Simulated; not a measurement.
# GaV4Se8, LDA: a self-consistent calculation at fixed positions

Program: an electronic-structure code (development build), plane waves with its own PAW datasets. The cell is strained, with displaced atoms. It was generated, and needn't be a real material.

## Input

Lengths are in Å, energies in eV and positions fractional. Keys for the starting density, mixing and convergence are left out.

```yaml
crystal:
  lattice:
    - [0.200623, 5.200477, 4.936525]
    - [5.301613, 0.086121, 5.051027]
    - [5.209924, 5.223289, 0.177811]
  atoms:
    - { symbol: Ga, position: [0.986355, 0.011059, 0.001612] }
    - { symbol: V, position: [0.598961, 0.593302, 0.620156] }
    - { symbol: V, position: [0.171982, 0.624005, 0.595633] }
    - { symbol: V, position: [0.62619, 0.598783, 0.187326] }
    - { symbol: V, position: [0.612701, 0.19754, 0.599015] }
    - { symbol: Se, position: [0.389568, 0.380765, 0.350995] }
    - { symbol: Se, position: [0.907607, 0.367521, 0.35096] }
    - { symbol: Se, position: [0.349928, 0.385962, 0.902514] }
    - { symbol: Se, position: [0.371671, 0.897438, 0.343067] }
    - { symbol: Se, position: [0.880776, 0.882748, 0.840941] }
    - { symbol: Se, position: [0.389724, 0.901053, 0.852595] }
    - { symbol: Se, position: [0.879248, 0.86085, 0.409794] }
    - { symbol: Se, position: [0.856844, 0.419808, 0.875019] }
kpoints:
  mp_grid: { grid: [3, 3, 3], shift: [0.5, 0.5, 0.5] }
magnetization:
  spin_polarized: false
scf:
  occupations: { method: fermi_dirac }
  lower_state_search: "off"
hamiltonian:
  pseudopotentials: { kind: paw }
  xc: lda
basis:
  ecutwfc: 420
```

## Result

- Free energy: -58223.0910 eV per cell, -4478.6993 eV per atom (its zero depends on the PAW datasets)
- Energy extrapolated to zero smearing: -58222.9070 eV per cell
- Valence electrons: 193
- k-points at the start of the run: 14
- Spin: not polarised

Electrons near each atom are the smooth valence density's integral over a sphere (radii in Å: Ga 1.40, V 1.40, Se 1.40). The spheres may overlap, only waves up to 11 Å⁻¹ are summed, and the values aren't ionic charges.

| Atom | Electrons |
|---|---|
| Ga 1 | 12.30 |
| V 2 | 12.19 |
| V 3 | 12.37 |
| V 4 | 12.45 |
| V 5 | 12.34 |
| Se 6 | 15.14 |
| Se 7 | 15.21 |
| Se 8 | 15.16 |
| Se 9 | 15.12 |
| Se 10 | 15.09 |
| Se 11 | 15.07 |
| Se 12 | 15.12 |
| Se 13 | 15.12 |

Long-wave Fourier components of the smooth valence density, as its integral over the cell times exp(-iG·r), in electrons:

| h k l | d, Å | Re | Im |
|---|---|---|---|
| 1 1 1 | 6.036 | -17.9 | -13.9 |
| 0 1 0 | 5.905 | -12.2 | 10.2 |
| 0 0 1 | 5.754 | -9.70 | 9.27 |
| 1 0 0 | 5.724 | -7.55 | 11.3 |
| 1 0 1 | 5.168 | 9.86 | 0.22 |
| 0 1 1 | 5.148 | 7.01 | -0.55 |
| 1 1 0 | 4.899 | 15.0 | 0.43 |
| 1 1 2 | 3.685 | 13.9 | 6.67 |
| 1 2 1 | 3.656 | 14.1 | -1.95 |
| 1 -1 0 | 3.610 | 12.3 | -6.10 |
| 2 1 1 | 3.576 | 11.8 | 0.02 |
| 0 1 -1 | 3.535 | 13.1 | -7.88 |
| 1 0 -1 | 3.450 | 12.0 | -3.62 |
| 1 2 2 | 3.165 | 16.7 | -11.7 |

This state isn't known to be the ground state.
